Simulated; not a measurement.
# Bi2V2O8, r2SCAN: a self-consistent calculation at fixed positions

Program: an electronic-structure code (development build), plane waves with its own PAW datasets. The cell is strained, with displaced atoms. It was generated, and needn't be a real material.

## Input

Lengths are in Å, energies in eV and positions fractional. Keys for the starting density, mixing and convergence are left out.

```yaml
crystal:
  lattice:
    - [-0.06794, 5.116358, 0.08509]
    - [5.253409, -0.03356, 0.05776]
    - [2.527901, 2.442991, -5.760383]
  atoms:
    - { symbol: Bi, position: [0.883721, 0.634238, 0.73407] }
    - { symbol: Bi, position: [0.11264, 0.360857, 0.273705] }
    - { symbol: V, position: [0.389838, 0.135541, 0.718714], spin: 2.0 }
    - { symbol: V, position: [0.608779, 0.865543, 0.275868], spin: 2.0 }
    - { symbol: O, position: [0.725361, 0.364408, 0.576897] }
    - { symbol: O, position: [0.203013, 0.060481, 0.573405] }
    - { symbol: O, position: [0.281332, 0.643131, 0.417196] }
    - { symbol: O, position: [0.802492, 0.950922, 0.416066] }
    - { symbol: O, position: [0.831057, 0.717954, 0.1004] }
    - { symbol: O, position: [0.564636, 0.169291, 0.104418] }
    - { symbol: O, position: [0.172632, 0.282819, 0.898911] }
    - { symbol: O, position: [0.436576, 0.811326, 0.896807] }
kpoints:
  mp_grid: { grid: [4, 4, 3], shift: [0.5, 0.0, 0.5] }
magnetization:
  spin_polarized: true
scf:
  occupations: { method: cold, width: 0.0138 }
hamiltonian:
  pseudopotentials: { kind: paw }
  xc: r2scan
basis:
  ecutwfc: 500
```

## Result

- Free energy: -35208.8822 eV per cell, -2934.0735 eV per atom (its zero depends on the PAW datasets)
- Energy extrapolated to zero smearing: -35208.8822 eV per cell
- Valence electrons: 104
- k-points at the start of the run: 24
- Spin: collinear, with every site's spin moment under 0.01 μB

Electrons near each atom are the smooth valence density's integral over a sphere (radii in Å: Bi 1.40, V 1.40, O 0.95). The spheres may overlap, only waves up to 11 Å⁻¹ are summed, and the values aren't ionic charges.

| Atom | Electrons |
|---|---|
| Bi 1 | 12.47 |
| Bi 2 | 12.53 |
| V 3 | 14.10 |
| V 4 | 14.53 |
| O 5 | 5.74 |
| O 6 | 5.80 |
| O 7 | 5.76 |
| O 8 | 5.78 |
| O 9 | 5.67 |
| O 10 | 5.72 |
| O 11 | 5.65 |
| O 12 | 5.65 |

Long-wave Fourier components of the smooth valence density, as its integral over the cell times exp(-iG·r), in electrons:

| h k l | d, Å | Re | Im |
|---|---|---|---|
| 0 0 1 | 5.828 | -8.56 | -0.55 |
| 0 1 0 | 4.829 | 5.08 | -0.14 |
| 0 1 1 | 4.748 | 3.35 | 0.15 |
| 1 0 0 | 4.742 | -2.82 | 0.09 |
| 1 0 1 | 4.626 | 2.39 | 0.51 |
| 1 -1 0 | 3.701 | -0.69 | 0.55 |
| 1 1 1 | 3.627 | -0.45 | 0.42 |
| 0 1 -1 | 3.158 | -6.77 | 1.97 |
| 1 0 -1 | 3.145 | -10.1 | 0.55 |
| 1 -1 -1 | 3.136 | -31.7 | -0.08 |
| 1 1 0 | 3.136 | -34.2 | -0.66 |
| 1 -1 1 | 3.112 | 32.6 | 0.66 |
| 0 1 2 | 3.090 | -7.34 | -1.27 |
| 1 0 2 | 3.045 | 10.4 | 0.41 |

This state isn't known to be the ground state.
